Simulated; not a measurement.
# SeLi2, r2SCAN: a self-consistent calculation at fixed positions

Program: an electronic-structure code (development build), plane waves with its own PAW datasets. The cell is strained, with displaced atoms. It was generated, and needn't be a real material.

## Input

Lengths are in Å, energies in eV and positions fractional. Keys for the starting density, mixing and convergence are left out.

```yaml
crystal:
  lattice:
    - [-0.018231, 3.018059, 2.926277]
    - [3.118607, -0.048666, 2.956713]
    - [3.152165, 3.082052, -0.082224]
  atoms:
    - { symbol: Se, position: [0.954941, 0.090204, 0.034078] }
    - { symbol: Li, position: [0.252049, 0.286417, 0.170662] }
    - { symbol: Li, position: [0.797853, 0.786296, 0.808259] }
kpoints:
  mp_grid: { grid: [5, 5, 5], shift: [0.0, 0.0, 0.0] }
magnetization:
  spin_polarized: false
scf:
  occupations: { method: tetrahedron }
  lower_state_search: "off"
hamiltonian:
  pseudopotentials: { kind: paw }
  xc: r2scan
basis:
  ecutwfc: 500
```

## Result

- Free energy: -5892.1212 eV per cell, -1964.0404 eV per atom (its zero depends on the PAW datasets)
- Valence electrons: 22
- k-points at the start of the run: 63
- Spin: not polarised

Electrons near each atom are the smooth valence density's integral over a sphere (radii in Å: Se 1.40, Li 1.40). The spheres may overlap, only waves up to 11 Å⁻¹ are summed, and the values aren't ionic charges.

| Atom | Electrons |
|---|---|
| Se 1 | 15.20 |
| Li 2 | 2.92 |
| Li 3 | 2.75 |

Long-wave Fourier components of the smooth valence density, as its integral over the cell times exp(-iG·r), in electrons:

| h k l | d, Å | Re | Im |
|---|---|---|---|
| 0 0 1 | 3.610 | 13.7 | -2.50 |
| 0 1 0 | 3.558 | 10.3 | -6.56 |
| 1 0 0 | 3.508 | 12.2 | 3.30 |
| 1 1 1 | 3.479 | 8.51 | -5.09 |
| 0 1 1 | 3.144 | 4.67 | -7.44 |
| 1 0 1 | 3.073 | 8.03 | 1.05 |
| 1 1 0 | 2.981 | 7.11 | -1.70 |
| 1 1 2 | 2.203 | 8.00 | -5.93 |
| 1 -1 0 | 2.193 | 8.68 | 6.56 |
| 1 0 -1 | 2.182 | 10.4 | 3.34 |
| 0 1 -1 | 2.180 | 10.6 | -3.75 |
| 1 2 1 | 2.145 | 6.18 | -8.52 |
| 2 1 1 | 2.101 | 9.87 | -2.80 |
| 0 1 2 | 1.901 | 1.73 | -5.94 |

This state isn't known to be the ground state.
